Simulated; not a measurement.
# O2Tb2S, PBEsol: a self-consistent calculation at fixed positions

Program: an electronic-structure code (development build), plane waves with its own PAW datasets. The cell is a known structure type with other elements put in, at an estimated volume. It was generated, and needn't be a real material.

## Input

Lengths are in Å, energies in eV and positions fractional. Keys for the starting density, mixing and convergence are left out.

```yaml
crystal:
  lattice:
    - [1.895557, 3.2832, 0.0]
    - [-1.895557, 3.2832, 0.0]
    - [0.0, 0.0, 6.543499]
  atoms:
    - { symbol: O, position: [0.6667, 0.6666, 0.627] }
    - { symbol: O, position: [0.3333, 0.3334, 0.373] }
    - { symbol: Tb, position: [0.6667, 0.6666, 0.2803], spin: 6, spin_axis: [1.0, 0.0, 0.0] }
    - { symbol: Tb, position: [0.3333, 0.3334, 0.7197], spin: 6, spin_axis: [-0.5, 0.86602, 0.0] }
    - { symbol: S, position: [0.0, 0.0, 0.0] }
kpoints:
  mp_grid: { grid: [6, 6, 3], shift: [0.0, 0.0, 0.0] }
magnetization:
  noncollinear: true
  spin_orbit: false
scf:
  occupations: { method: methfessel_paxton, width: 0.1733 }
hamiltonian:
  pseudopotentials: { kind: paw }
  xc: pbesol
basis:
  ecutwfc: 420
```

## Result

- Free energy: -21691.6361 eV per cell, -4338.3272 eV per atom (its zero depends on the PAW datasets)
- Energy extrapolated to zero smearing: -21691.6274 eV per cell
- Valence electrons: 56
- k-points at the start of the run: 34
- Spin: spinor wavefunctions
- Total spin moment of the cell: about (6.0, 10.4, 0.0) μB

Electrons near each atom are the smooth valence density's integral over a sphere (radii in Å: O 0.95, Tb 1.40, S 1.32). The spheres may overlap, only waves up to 11 Å⁻¹ are summed, and the values aren't ionic charges. The spin moments are the program's own, under a smooth weight round each atom that overlaps its neighbours', so an atom can show some of a neighbour's spin and they needn't add up to the total.

| Atom | Electrons | Spin moment (x, y, z), μB |
|---|---|---|
| O 1 | 5.71 | 0.12, 0.20, 0.00 |
| O 2 | 5.71 | 0.12, 0.20, 0.00 |
| Tb 3 | 16.88 | 2.85, 4.96, 0.00 |
| Tb 4 | 16.88 | 2.87, 4.95, 0.00 |
| S 5 | 5.43 | 0.02, 0.03, 0.00 |

Long-wave Fourier components of the smooth valence density, as its integral over the cell times exp(-iG·r), in electrons:

| h k l | d, Å | Re | Im |
|---|---|---|---|
| 0 0 1 | 6.543 | -9.11 | 0.00 |
| 0 1 0 | 3.283 | -14.1 | 0.00 |
| 1 0 0 | 3.283 | -14.0 | 0.00 |
| 1 1 0 | 3.283 | -14.0 | 0.00 |
| 0 0 2 | 3.272 | -20.0 | 0.00 |
| 0 1 1 | 2.934 | 21.6 | 0.00 |
| 0 1 -1 | 2.934 | -5.83 | 0.00 |
| 1 0 1 | 2.934 | 21.6 | 0.00 |
| 1 0 -1 | 2.934 | -5.84 | 0.00 |
| 1 1 1 | 2.934 | -5.84 | 0.00 |
| 1 1 -1 | 2.934 | 21.6 | 0.00 |
| 0 1 2 | 2.317 | 10.4 | 0.00 |
| 0 1 -2 | 2.317 | 9.53 | 0.00 |
| 1 1 2 | 2.317 | 9.53 | 0.00 |

This state isn't known to be the ground state. An open f shell has many self-consistent states, and a run often ends in a higher one.
